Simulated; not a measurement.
# I, PBE: a self-consistent calculation at fixed positions

Program: an electronic-structure code (development build), plane waves with its own PAW datasets. The system is an isolated atom, molecule or cluster in a periodic box.

## Input

Lengths are in Å, energies in eV and positions fractional. Keys for the starting density, mixing and convergence are left out.

```yaml
crystal:
  lattice:
    - [8.699354, 0.0, 0.0]
    - [0.0, 11.61934, 0.0]
    - [0.0, 0.0, 11.892642]
  atoms:
    - { symbol: I, position: [0.034798, 0.741298, 0.991192] }
kpoints:
  mp_grid: { grid: [1, 1, 1], shift: [0.0, 0.0, 0.0] }
magnetization:
  spin_polarized: false
scf:
  occupations: { method: fermi_dirac }
  lower_state_search: "off"
hamiltonian:
  pseudopotentials: { kind: paw }
  xc: pbe
basis:
  ecutwfc: 420
```

## Result

- Free energy: -7511.6701 eV per cell, -7511.6701 eV per atom (its zero depends on the PAW datasets)
- Energy extrapolated to zero smearing: -7511.5350 eV per cell
- Valence electrons: 17
- k-points at the start of the run: 1
- Spin: not polarised

Electrons near each atom are the smooth valence density's integral over a sphere (radii in Å: I 1.40). The spheres may overlap, only waves up to 11 Å⁻¹ are summed, and the values aren't ionic charges.

| Atom | Electrons |
|---|---|
| I 1 | 14.88 |

Long-wave Fourier components of the smooth valence density, as its integral over the cell times exp(-iG·r), in electrons:

| h k l | d, Å | Re | Im |
|---|---|---|---|
| 0 0 1 | 11.893 | 16.3 | 0.90 |
| 0 1 0 | 11.619 | -0.89 | 16.3 |
| 1 0 0 | 8.699 | 15.4 | -3.42 |
| 0 1 1 | 8.311 | -1.72 | 15.6 |
| 0 1 -1 | 8.311 | 0.01 | 15.7 |
| 1 0 1 | 7.021 | 15.0 | -2.47 |
| 1 0 -1 | 7.021 | 14.6 | -4.11 |
| 1 1 0 | 6.964 | 2.47 | 14.9 |
| 1 -1 0 | 6.964 | -4.09 | -14.6 |
| 1 1 1 | 6.009 | 1.58 | 14.5 |
| 1 1 -1 | 6.009 | 3.18 | 14.2 |
| 1 -1 1 | 6.009 | -3.15 | -14.3 |
| 1 -1 -1 | 6.009 | -4.71 | -13.8 |
| 0 0 2 | 5.946 | 14.5 | 1.61 |

This state isn't known to be the ground state.
